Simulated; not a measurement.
# Ga4Zn4Ba2, r2SCAN: a self-consistent calculation at fixed positions

Program: an electronic-structure code (development build), plane waves with its own PAW datasets. The cell is a known structure type with other elements put in, then strained and with its atoms displaced. It was generated, and needn't be a real material.

## Input

Lengths are in Å, energies in eV and positions fractional. Keys for the starting density, mixing and convergence are left out.

```yaml
crystal:
  lattice:
    - [4.335551, 0.008353, 0.0051]
    - [0.008353, 4.374217, 0.021284]
    - [0.01232, 0.051416, 10.366379]
  atoms:
    - { symbol: Ga, position: [0.964681, 0.504897, 0.848101] }
    - { symbol: Ga, position: [0.512056, 0.996361, 0.126179] }
    - { symbol: Zn, position: [0.011779, 0.468015, 0.622806] }
    - { symbol: Zn, position: [0.437875, 0.954915, 0.387955] }
    - { symbol: Ba, position: [0.005361, 0.50541, 0.240442] }
    - { symbol: Ba, position: [0.490655, 0.994185, 0.748513] }
    - { symbol: Ga, position: [0.011537, 0.978743, 0.492897] }
    - { symbol: Ga, position: [0.518556, 0.497219, 0.51033] }
    - { symbol: Zn, position: [0.979325, 0.014659, 0.998938] }
    - { symbol: Zn, position: [0.506521, 0.457757, 0.990385] }
kpoints:
  mp_grid: { grid: [4, 4, 2], shift: [0.0, 0.0, 0.0] }
magnetization:
  spin_polarized: false
scf:
  occupations: { method: fermi_dirac }
  lower_state_search: "off"
hamiltonian:
  pseudopotentials: { kind: paw }
  xc: r2scan
basis:
  ecutwfc: 500
```

## Result

- Free energy: -40394.8285 eV per cell, -4039.4828 eV per atom (its zero depends on the PAW datasets)
- Energy extrapolated to zero smearing: -40394.7554 eV per cell
- Valence electrons: 120
- k-points at the start of the run: 20
- Spin: not polarised

Electrons near each atom are the smooth valence density's integral over a sphere (radii in Å: Ga 1.40, Zn 1.40, Ba 1.40). The spheres may overlap, only waves up to 11 Å⁻¹ are summed, and the values aren't ionic charges.

| Atom | Electrons |
|---|---|
| Ga 1 | 12.22 |
| Ga 2 | 12.18 |
| Zn 3 | 11.62 |
| Zn 4 | 11.65 |
| Ba 5 | 7.45 |
| Ba 6 | 7.50 |
| Ga 7 | 12.30 |
| Ga 8 | 12.20 |
| Zn 9 | 11.34 |
| Zn 10 | 11.37 |

Long-wave Fourier components of the smooth valence density, as its integral over the cell times exp(-iG·r), in electrons:

| h k l | d, Å | Re | Im |
|---|---|---|---|
| 0 0 1 | 10.366 | -2.49 | 2.94 |
| 0 0 2 | 5.183 | 28.0 | -0.76 |
| 0 1 0 | 4.374 | 0.04 | -0.50 |
| 1 0 0 | 4.335 | 0.44 | 0.27 |
| 0 1 1 | 4.044 | 4.29 | -24.8 |
| 0 1 -1 | 4.016 | -2.21 | 14.9 |
| 1 0 1 | 4.003 | -4.49 | 22.6 |
| 1 0 -1 | 3.996 | 1.95 | -9.75 |
| 0 0 3 | 3.455 | -7.51 | -2.89 |
| 0 1 2 | 3.359 | 0.30 | -1.95 |
| 1 0 2 | 3.329 | -2.40 | 3.15 |
| 0 1 -2 | 3.327 | 8.62 | -2.20 |
| 1 0 -2 | 3.322 | -5.51 | -1.10 |
| 1 1 0 | 3.085 | -5.18 | -5.95 |

This state isn't known to be the ground state.
